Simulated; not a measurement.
# Au2Zr6, a composed functional: a self-consistent calculation at fixed positions

Program: an electronic-structure code (development build), plane waves with its own PAW datasets. The cell matches entry 1510331 of the Crystallography Open Database, at 0.974 times its volume per atom.

## Input

Lengths are in Å, energies in eV and positions fractional. Keys for the starting density, mixing and convergence are left out.

```yaml
crystal:
  lattice:
    - [5.438202, 0.0, 0.0]
    - [0.0, 5.438202, 0.0]
    - [0.0, 0.0, 5.438202]
  atoms:
    - { symbol: Au, position: [0.0, 0.0, 0.0] }
    - { symbol: Au, position: [0.5, 0.5, 0.5] }
    - { symbol: Zr, position: [0.25, 0.0, 0.5] }
    - { symbol: Zr, position: [0.5, 0.75, 0.0] }
    - { symbol: Zr, position: [0.75, 0.0, 0.5] }
    - { symbol: Zr, position: [0.5, 0.25, 0.0] }
    - { symbol: Zr, position: [0.0, 0.5, 0.75] }
    - { symbol: Zr, position: [0.0, 0.5, 0.25] }
kpoints:
  mp_grid: { grid: [4, 4, 4], shift: [0.5, 0.5, 0.5] }
magnetization:
  spin_polarized: false
scf:
  occupations: { method: fermi_dirac }
  lower_state_search: "off"
hamiltonian:
  pseudopotentials: { kind: paw }
  xc:
    exchange: { pbe: { weight: 1.0, kappa: 0.803, mu: 0.1585 } }
    correlation: pbe
basis:
  ecutwfc: 420
```

## Result

- Free energy: -50971.0813 eV per cell, -6371.3852 eV per atom (its zero depends on the PAW datasets)
- Energy extrapolated to zero smearing: -50970.9718 eV per cell
- Valence electrons: 110
- k-points at the start of the run: 4
- Spin: not polarised

Electrons near each atom are the smooth valence density's integral over a sphere (radii in Å: Au 1.40, Zr 1.40). The spheres may overlap, only waves up to 11 Å⁻¹ are summed, and the values aren't ionic charges.

| Atom | Electrons |
|---|---|
| Au 1 | 17.99 |
| Au 2 | 17.99 |
| Zr 3 | 10.18 |
| Zr 4 | 10.18 |
| Zr 5 | 10.18 |
| Zr 6 | 10.18 |
| Zr 7 | 10.18 |
| Zr 8 | 10.18 |

Long-wave Fourier components of the smooth valence density, as its integral over the cell times exp(-iG·r), in electrons:

| h k l | d, Å | Re | Im |
|---|---|---|---|
| 0 1 1 | 3.845 | 12.8 | 0.00 |
| 0 1 -1 | 3.845 | 12.8 | 0.00 |
| 1 0 1 | 3.845 | 12.8 | 0.00 |
| 1 0 -1 | 3.845 | 12.8 | 0.00 |
| 1 1 0 | 3.845 | 12.8 | 0.00 |
| 1 -1 0 | 3.845 | 12.8 | 0.00 |
| 0 0 2 | 2.719 | 32.0 | 0.00 |
| 0 2 0 | 2.719 | 32.0 | 0.00 |
| 2 0 0 | 2.719 | 32.0 | 0.00 |
| 0 1 2 | 2.432 | 17.7 | 0.00 |
| 0 1 -2 | 2.432 | 17.7 | 0.00 |
| 0 2 1 | 2.432 | -17.7 | 0.00 |
| 0 2 -1 | 2.432 | -17.7 | 0.00 |
| 1 0 2 | 2.432 | -17.7 | 0.00 |

This state isn't known to be the ground state.
